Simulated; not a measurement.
# Mg2Sb2Sr, PBE: a self-consistent calculation at fixed positions

Program: an electronic-structure code (development build), plane waves with its own PAW datasets. The cell matches entry 7221201 of the Crystallography Open Database, at 0.975 times its volume per atom.

## Input

Lengths are in Å, energies in eV and positions fractional. Keys for the starting density, mixing and convergence are left out.

```yaml
crystal:
  lattice:
    - [4.661177, 0.0, 0.0]
    - [-2.330589, 4.036699, 0.0]
    - [0.0, 0.0, 7.765323]
  atoms:
    - { symbol: Mg, position: [0.3333, 0.6667, 0.6286] }
    - { symbol: Mg, position: [0.6667, 0.3333, 0.3714] }
    - { symbol: Sb, position: [0.3333, 0.6667, 0.2571] }
    - { symbol: Sb, position: [0.6667, 0.3333, 0.7429] }
    - { symbol: Sr, position: [0.0, 0.0, 0.0] }
kpoints:
  mp_grid: { grid: [5, 5, 3], shift: [0.0, 0.0, 0.5] }
magnetization:
  spin_polarized: false
scf:
  occupations: { method: fermi_dirac }
  lower_state_search: "off"
hamiltonian:
  pseudopotentials: { kind: paw }
  xc: pbe
basis:
  ecutwfc: 420
```

## Result

- Free energy: -20364.5631 eV per cell, -4072.9126 eV per atom (its zero depends on the PAW datasets)
- Energy extrapolated to zero smearing: -20364.5627 eV per cell
- Valence electrons: 60
- k-points at the start of the run: 24
- Spin: not polarised

Electrons near each atom are the smooth valence density's integral over a sphere (radii in Å: Mg 1.40, Sb 1.40, Sr 1.40). The spheres may overlap, only waves up to 11 Å⁻¹ are summed, and the values aren't ionic charges.

| Atom | Electrons |
|---|---|
| Mg 1 | 8.92 |
| Mg 2 | 8.92 |
| Sb 3 | 13.30 |
| Sb 4 | 13.30 |
| Sr 5 | 8.01 |

Long-wave Fourier components of the smooth valence density, as its integral over the cell times exp(-iG·r), in electrons:

| h k l | d, Å | Re | Im |
|---|---|---|---|
| 0 0 1 | 7.765 | -5.46 | 0.00 |
| 0 1 0 | 4.037 | -12.8 | 0.00 |
| 1 0 0 | 4.037 | -12.8 | 0.00 |
| 1 -1 0 | 4.037 | -12.9 | 0.00 |
| 0 0 2 | 3.883 | -16.3 | 0.00 |
| 0 1 1 | 3.582 | 19.5 | 0.00 |
| 0 1 -1 | 3.582 | 3.04 | 0.00 |
| 1 0 1 | 3.582 | 3.04 | 0.00 |
| 1 0 -1 | 3.582 | 19.5 | 0.00 |
| 1 -1 1 | 3.582 | 19.5 | 0.00 |
| 1 -1 -1 | 3.582 | 3.04 | 0.00 |
| 0 1 2 | 2.798 | 23.4 | 0.00 |
| 0 1 -2 | 2.798 | 2.31 | 0.00 |
| 1 0 2 | 2.798 | 2.31 | 0.00 |

This state isn't known to be the ground state.
